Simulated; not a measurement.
# MoCu2, PBE with spin-orbit coupling: a self-consistent calculation at fixed positions

Program: an electronic-structure code (development build), plane waves with its own PAW datasets. The cell is a known structure type with other elements put in, then strained and with its atoms displaced. It was generated, and needn't be a real material.

## Input

Lengths are in Å, energies in eV and positions fractional. Keys for the starting density, mixing and convergence are left out.

```yaml
crystal:
  lattice:
    - [0.017195, 3.083263, 0.005699]
    - [3.119228, 0.017195, 0.013735]
    - [1.551341, 1.543228, -3.7067]
  atoms:
    - { symbol: Mo, position: [0.996874, 0.030968, 0.988285], spin: 2, spin_axis: [0.36041, 0.35852, -0.86114] }
    - { symbol: Cu, position: [0.384833, 0.354884, 0.361753], spin: 1, spin_axis: [0.36041, 0.35852, -0.86114] }
    - { symbol: Cu, position: [0.751659, 0.643427, 0.619746], spin: 1, spin_axis: [0.36041, 0.35852, -0.86114] }
kpoints:
  mp_grid: { grid: [6, 6, 5], shift: [0.5, 0.5, 0.5] }
magnetization:
  noncollinear: true
  spin_orbit: true
scf:
  occupations: { method: fermi_dirac }
hamiltonian:
  pseudopotentials: { kind: paw_fr }
  xc: pbe
basis:
  ecutwfc: 420
```

## Result

- Free energy: -18205.5776 eV per cell, -6068.5259 eV per atom (its zero depends on the PAW datasets)
- Energy extrapolated to zero smearing: -18205.5210 eV per cell
- Valence electrons: 52
- k-points at the start of the run: 180
- Spin: spinor wavefunctions, with every site's spin moment under 0.01 μB

Electrons near each atom are the smooth valence density's integral over a sphere (radii in Å: Mo 1.40, Cu 1.40). The spheres may overlap, only waves up to 11 Å⁻¹ are summed, and the values aren't ionic charges.

| Atom | Electrons |
|---|---|
| Mo 1 | 12.98 |
| Cu 2 | 19.44 |
| Cu 3 | 19.47 |

Long-wave Fourier components of the smooth valence density, as its integral over the cell times exp(-iG·r), in electrons:

| h k l | d, Å | Re | Im |
|---|---|---|---|
| 0 0 1 | 3.716 | -12.4 | -0.58 |
| 0 1 0 | 2.885 | -10.4 | -1.54 |
| 0 1 1 | 2.867 | 3.19 | -1.16 |
| 1 0 0 | 2.852 | -3.18 | 4.96 |
| 1 0 1 | 2.844 | -2.84 | 4.63 |
| 1 1 1 | 2.205 | 27.0 | -8.90 |
| 1 -1 0 | 2.181 | 26.1 | -8.80 |
| 0 1 -1 | 1.948 | 26.0 | -2.24 |
| 1 0 -1 | 1.935 | 22.4 | -9.92 |
| 0 1 2 | 1.932 | 21.9 | 1.99 |
| 1 0 2 | 1.928 | 23.5 | -5.63 |
| 1 1 0 | 1.904 | -5.41 | 3.49 |
| 1 1 2 | 1.889 | -13.8 | 5.49 |
| 1 -1 1 | 1.884 | -6.15 | 4.96 |

This state isn't known to be the ground state.
